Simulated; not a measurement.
# O5Li5Bi, a composed functional: a self-consistent calculation at fixed positions

Program: an electronic-structure code (development build), plane waves with its own PAW datasets. The cell is a slab in vacuum. It was generated, and needn't be a real material.

## Input

Lengths are in Å, energies in eV and positions fractional. Keys for the starting density, mixing and convergence are left out.

```yaml
crystal:
  lattice:
    - [8.134982, 0.0, 0.0]
    - [1.450041, 5.50129, 0.0]
    - [0.0, 0.0, 11.121122]
  atoms:
    - { symbol: O, position: [0.909045, 0.954292, 0.03428] }
    - { symbol: O, position: [0.587406, 0.336508, 0.055567] }
    - { symbol: Li, position: [0.336901, 0.414086, 0.135598] }
    - { symbol: Bi, position: [0.710105, 0.082116, 0.153906] }
    - { symbol: Li, position: [0.071441, 0.795573, 0.198986] }
    - { symbol: O, position: [0.222751, 0.691765, 0.0344] }
    - { symbol: Li, position: [0.692618, 0.518643, 0.14813] }
    - { symbol: Li, position: [0.026577, 0.251149, 0.14957] }
    - { symbol: O, position: [0.586521, 0.847011, 0.066677] }
    - { symbol: O, position: [0.210822, 0.192895, 0.03065] }
    - { symbol: Li, position: [0.337811, 0.972274, 0.132824] }
kpoints:
  mp_grid: { grid: [3, 3, 1], shift: [0.5, 0.0, 0.0] }
magnetization:
  spin_polarized: false
scf:
  occupations: { method: fermi_dirac }
  lower_state_search: "off"
hamiltonian:
  pseudopotentials: { kind: paw }
  xc: { exchange: r2scan, correlation: pbesol }
basis:
  ecutwfc: 500
```

## Result

- Free energy: -16292.2674 eV per cell, -1481.1152 eV per atom (its zero depends on the PAW datasets)
- Energy extrapolated to zero smearing: -16292.1492 eV per cell
- Valence electrons: 60
- k-points at the start of the run: 5
- Spin: not polarised

Electrons near each atom are the smooth valence density's integral over a sphere (radii in Å: O 0.95, Li 1.40, Bi 1.40). The spheres may overlap, only waves up to 11 Å⁻¹ are summed, and the values aren't ionic charges.

| Atom | Electrons |
|---|---|
| O 1 | 5.47 |
| O 2 | 5.72 |
| Li 3 | 2.94 |
| Bi 4 | 13.32 |
| Li 5 | 2.51 |
| O 6 | 5.30 |
| Li 7 | 3.35 |
| Li 8 | 2.74 |
| O 9 | 5.54 |
| O 10 | 5.40 |
| Li 11 | 3.28 |

Long-wave Fourier components of the smooth valence density, as its integral over the cell times exp(-iG·r), in electrons:

| h k l | d, Å | Re | Im |
|---|---|---|---|
| 0 0 1 | 11.121 | 45.0 | -30.4 |
| 1 0 0 | 7.866 | -4.90 | 7.14 |
| 1 0 1 | 6.422 | 4.19 | 5.76 |
| 1 0 -1 | 6.422 | -12.1 | -1.20 |
| 0 0 2 | 5.561 | 16.0 | -36.7 |
| 0 1 0 | 5.501 | 14.9 | -5.22 |
| 1 1 0 | 5.169 | 7.66 | 12.8 |
| 0 1 1 | 4.931 | 5.86 | -11.6 |
| 0 1 -1 | 4.931 | 14.2 | 5.72 |
| 1 1 1 | 4.688 | 13.2 | 4.08 |
| 1 1 -1 | 4.688 | -2.58 | 12.0 |
| 1 0 2 | 4.541 | 6.65 | -0.28 |
| 1 0 -2 | 4.541 | -8.98 | -12.2 |
| 1 -1 0 | 4.050 | -0.66 | 6.90 |

This state isn't known to be the ground state.
